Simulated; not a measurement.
# Ta2Cu2N4, PBE: a self-consistent calculation at fixed positions

Program: an electronic-structure code (development build), plane waves with its own PAW datasets. The cell matches entry 4030363 of the Crystallography Open Database, at 0.975 times its volume per atom.

## Input

Lengths are in Å, energies in eV and positions fractional. Keys for the starting density, mixing and convergence are left out.

```yaml
crystal:
  lattice:
    - [0.0, 1.79558299, 11.52904745]
    - [3.11002455, 0.0, 0.0]
    - [0.0, -1.79557307, 5.76452373]
  atoms:
    - { symbol: Ta, position: [0.0, 0.5, 0.5] }
    - { symbol: Ta, position: [0.5, 0.0, 0.5] }
    - { symbol: Cu, position: [0.0, 0.0, 0.0], spin: 1, spin_axis: [-0.04004, 0.72621, -0.6863] }
    - { symbol: Cu, position: [0.5, 0.5, 0.0], spin: 1, spin_axis: [0.55244, -0.79495, 0.25074] }
    - { symbol: "N", position: [0.119, 0.0, 0.119] }
    - { symbol: "N", position: [0.619, 0.5, 0.119] }
    - { symbol: "N", position: [0.381, 0.5, 0.881] }
    - { symbol: "N", position: [0.881, 0.0, 0.881] }
kpoints:
  mp_grid: { grid: [4, 6, 7], shift: [0.0, 0.5, 0.5] }
magnetization:
  noncollinear: true
  spin_orbit: false
scf:
  occupations: { method: cold, width: 0.0165 }
hamiltonian:
  pseudopotentials: { kind: paw }
  xc: pbe
basis:
  ecutwfc: 420
```

## Result

- Free energy: -34651.5833 eV per cell, -4331.4479 eV per atom (its zero depends on the PAW datasets)
- Energy extrapolated to zero smearing: -34651.5833 eV per cell
- Valence electrons: 84
- k-points at the start of the run: 45
- Spin: spinor wavefunctions, with every site's spin moment under 0.01 μB

Electrons near each atom are the smooth valence density's integral over a sphere (radii in Å: Ta 1.40, Cu 1.40, N 1.02). The spheres may overlap, only waves up to 11 Å⁻¹ are summed, and the values aren't ionic charges.

| Atom | Electrons |
|---|---|
| Ta 1 | 12.36 |
| Ta 2 | 12.36 |
| Cu 3 | 18.43 |
| Cu 4 | 18.43 |
| N 5 | 5.26 |
| N 6 | 5.26 |
| N 7 | 5.26 |
| N 8 | 5.26 |

Long-wave Fourier components of the smooth valence density, as its integral over the cell times exp(-iG·r), in electrons:

| h k l | d, Å | Re | Im |
|---|---|---|---|
| 2 0 1 | 5.764 | 2.69 | 0.00 |
| 4 0 2 | 2.882 | 38.1 | 0.00 |
| 0 0 1 | 2.661 | 25.5 | 0.00 |
| 1 1 0 | 2.661 | 25.5 | 0.00 |
| 1 -1 0 | 2.661 | 25.5 | 0.00 |
| 2 0 0 | 2.571 | 38.4 | 0.00 |
| 1 1 1 | 2.571 | 38.4 | 0.00 |
| 1 -1 1 | 2.571 | 38.4 | 0.00 |
| 2 0 2 | 2.286 | 23.6 | 0.00 |
| 3 1 1 | 2.286 | 23.6 | 0.00 |
| 3 -1 1 | 2.286 | 23.6 | 0.00 |
| 4 0 1 | 2.125 | 8.13 | 0.00 |
| 3 1 2 | 2.125 | 8.13 | 0.00 |
| 3 -1 2 | 2.125 | 8.13 | 0.00 |

This state isn't known to be the ground state.
